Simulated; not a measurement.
# SmSb, PBE +U: a self-consistent calculation at fixed positions

Program: an electronic-structure code (development build), plane waves with its own PAW datasets. The cell is a known structure type with other elements put in, then strained and with its atoms displaced. It was generated, and needn't be a real material.

## Input

Lengths are in Å, energies in eV and positions fractional. Keys for the starting density, mixing and convergence are left out.

```yaml
crystal:
  lattice:
    - [-0.043675, 3.002402, 2.997797]
    - [2.907495, 0.019737, 2.934385]
    - [2.952514, 2.984009, -0.025282]
  atoms:
    - { symbol: Sm, position: [0.040201, 0.858743, 0.107233], spin: 5.0 }
    - { symbol: Sb, position: [0.513492, 0.445502, 0.591562] }
kpoints:
  mp_grid: { grid: [5, 5, 5], shift: [0.0, 0.5, 0.5] }
magnetization:
  spin_polarized: true
scf:
  occupations: { method: fermi_dirac, width: 0.0161 }
hamiltonian:
  pseudopotentials: { kind: paw }
  xc: pbe
  hubbard:
    projectors: all-electron-ortho-atomic
    sites: [{ species: Sm, l: f, u_eff: 5.02 }]
basis:
  ecutwfc: 420
```

## Result

- Free energy: -14729.1197 eV per cell, -7364.5598 eV per atom (its zero depends on the PAW datasets)
- Energy extrapolated to zero smearing: -14729.1189 eV per cell
- Valence electrons: 31
- k-points at the start of the run: 63
- Spin: collinear
- Total spin moment of the cell: about 5.0 μB

Electrons near each atom are the smooth valence density's integral over a sphere (radii in Å: Sm 1.40, Sb 1.40). The spheres may overlap, only waves up to 11 Å⁻¹ are summed, and the values aren't ionic charges. The spin moments are the program's own, from other spheres that don't overlap.

| Atom | Electrons | Spin moment, μB |
|---|---|---|
| Sm 1 | 13.80 | 5.04 |
| Sb 2 | 13.49 | -0.06 |

Eigenvalues of the Hubbard occupation matrices (spin up; spin down):

- Sm 1 4f: 0.04 0.08 1.00 1.00 1.00 1.00 1.00; 0.00 0.00 0.00 0.00 0.01 0.01 0.01

Long-wave Fourier components of the smooth valence density, as its integral over the cell times exp(-iG·r), in electrons:

| h k l | d, Å | Re | Im |
|---|---|---|---|
| 1 0 0 | 3.479 | -0.49 | -1.61 |
| 0 0 1 | 3.451 | -0.75 | -0.66 |
| 1 1 1 | 3.411 | 0.26 | 2.72 |
| 0 1 0 | 3.381 | -3.22 | 4.15 |
| 1 0 1 | 2.983 | 12.2 | -12.3 |
| 1 1 0 | 2.978 | 15.4 | 7.28 |
| 0 1 1 | 2.951 | 16.8 | -0.27 |
| 1 0 -1 | 2.128 | 10.6 | 5.23 |
| 2 1 1 | 2.121 | 11.1 | -4.03 |
| 1 1 2 | 2.099 | 7.99 | -8.36 |
| 1 -1 0 | 2.097 | 7.88 | -7.51 |
| 0 1 -1 | 2.094 | 3.78 | 10.3 |
| 1 2 1 | 2.065 | 9.56 | 4.15 |
| 2 1 0 | 1.816 | -1.13 | 0.67 |

This state isn't known to be the ground state. An open f shell has many self-consistent states, and a run often ends in a higher one.
